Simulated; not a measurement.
# Ag4Ir, a composed functional: a self-consistent calculation at fixed positions

Program: an electronic-structure code (development build), plane waves with its own PAW datasets. The cell is a known structure type with other elements put in, then strained and with its atoms displaced. It was generated, and needn't be a real material.

## Input

Lengths are in Å, energies in eV and positions fractional. Keys for the starting density, mixing and convergence are left out.

```yaml
crystal:
  lattice:
    - [-0.131607, -0.020751, 4.037001]
    - [3.288255, -3.328125, 1.929594]
    - [3.311138, 3.219401, -2.140692]
  atoms:
    - { symbol: Ag, position: [0.467185, 0.875364, 0.598478] }
    - { symbol: Ag, position: [0.10873, 0.469614, 0.719481] }
    - { symbol: Ag, position: [0.595425, 0.199144, 0.406044] }
    - { symbol: Ag, position: [0.920513, 0.579132, 0.189719] }
    - { symbol: Ir, position: [0.93629, 0.003143, 0.016366] }
kpoints:
  mp_grid: { grid: [3, 3, 3], shift: [0, 0, 0] }
magnetization:
  spin_polarized: false
scf:
  occupations: { method: fermi_dirac, width: 0.1323 }
hamiltonian:
  pseudopotentials: { kind: paw }
  xc:
    exchange: pbe
    correlation: pbe
    exx: { coeff: 0.332, omega: 0.101 }
basis:
  ecutwfc: 420
```

## Result

The hybrid ran on the mesh above. Its free energy and density were then corrected to a 5×4×4 mesh, by adding the change that a PBE run showed between the two meshes.

- Free energy: -42312.3311 eV per cell, -8462.4662 eV per atom (its zero depends on the PAW datasets)
- Valence electrons: 93
- k-points at the start of the run: 14
- Spin: not polarised

Electrons near each atom are the smooth valence density's integral over a sphere (radii in Å: Ag 1.40, Ir 1.40). The spheres may overlap, only waves up to 11 Å⁻¹ are summed, and the values aren't ionic charges.

| Atom | Electrons |
|---|---|
| Ag 1 | 18.54 |
| Ag 2 | 18.20 |
| Ag 3 | 18.32 |
| Ag 4 | 18.31 |
| Ir 5 | 16.04 |

Long-wave Fourier components of the smooth valence density, as its integral over the cell times exp(-iG·r), in electrons:

| h k l | d, Å | Re | Im |
|---|---|---|---|
| 0 1 0 | 4.715 | 0.30 | 0.43 |
| 0 0 1 | 4.559 | -9.69 | -0.21 |
| 1 0 -1 | 3.542 | 12.4 | 7.77 |
| 1 1 -1 | 3.447 | 2.54 | 8.05 |
| 1 0 0 | 3.411 | 8.23 | 7.24 |
| 1 1 0 | 3.343 | -19.1 | 12.3 |
| 0 1 1 | 3.293 | -6.44 | 5.64 |
| 0 1 -1 | 3.262 | 1.84 | 5.44 |
| 1 -1 -1 | 2.460 | 43.7 | 1.50 |
| 1 0 -2 | 2.427 | -8.09 | 16.3 |
| 1 -1 0 | 2.409 | -22.5 | 1.73 |
| 1 1 -2 | 2.390 | 37.1 | -17.9 |
| 1 2 -1 | 2.367 | -6.55 | 13.3 |
| 0 2 0 | 2.357 | 14.4 | -0.92 |

This state isn't known to be the ground state.
